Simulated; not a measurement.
# LaHg, a composed functional: a self-consistent calculation at fixed positions

Program: an electronic-structure code (development build), plane waves with its own PAW datasets. The cell is a known structure type with other elements put in, at an estimated volume. It was generated, and needn't be a real material.

## Input

Lengths are in Å, energies in eV and positions fractional. Keys for the starting density, mixing and convergence are left out.

```yaml
crystal:
  lattice:
    - [3.778188, 0.0, 0.0]
    - [0.0, 3.778188, 0.0]
    - [0.0, 0.0, 3.778188]
  atoms:
    - { symbol: La, position: [0.5, 0.5, 0.5] }
    - { symbol: Hg, position: [0.0, 0.0, 0.0] }
kpoints:
  mp_grid: { grid: [5, 5, 5], shift: [0.0, 0.0, 0.0] }
magnetization:
  spin_polarized: false
scf:
  occupations: { method: fermi_dirac }
  lower_state_search: "off"
hamiltonian:
  pseudopotentials: { kind: paw }
  xc: { exchange: r2scan, correlation: pbe }
basis:
  ecutwfc: 500
```

## Result

- Free energy: -20091.0204 eV per cell, -10045.5102 eV per atom (its zero depends on the PAW datasets)
- Energy extrapolated to zero smearing: -20090.9958 eV per cell
- Valence electrons: 31
- k-points at the start of the run: 10
- Spin: not polarised

Electrons near each atom are the smooth valence density's integral over a sphere (radii in Å: La 1.40, Hg 1.40). The spheres may overlap, only waves up to 11 Å⁻¹ are summed, and the values aren't ionic charges.

| Atom | Electrons |
|---|---|
| La 1 | 8.24 |
| Hg 2 | 18.74 |

Long-wave Fourier components of the smooth valence density, as its integral over the cell times exp(-iG·r), in electrons:

| h k l | d, Å | Re | Im |
|---|---|---|---|
| 0 0 1 | 3.778 | 9.23 | 0.00 |
| 0 1 0 | 3.778 | 9.23 | 0.00 |
| 1 0 0 | 3.778 | 9.23 | 0.00 |
| 0 1 1 | 2.672 | 14.4 | 0.00 |
| 0 1 -1 | 2.672 | 14.4 | 0.00 |
| 1 0 1 | 2.672 | 14.4 | 0.00 |
| 1 0 -1 | 2.672 | 14.4 | 0.00 |
| 1 1 0 | 2.672 | 14.4 | 0.00 |
| 1 -1 0 | 2.672 | 14.4 | 0.00 |
| 1 1 1 | 2.181 | 6.77 | 0.00 |
| 1 1 -1 | 2.181 | 6.77 | 0.00 |
| 1 -1 1 | 2.181 | 6.77 | 0.00 |
| 1 -1 -1 | 2.181 | 6.77 | 0.00 |
| 0 0 2 | 1.889 | 8.08 | 0.00 |

This state isn't known to be the ground state.
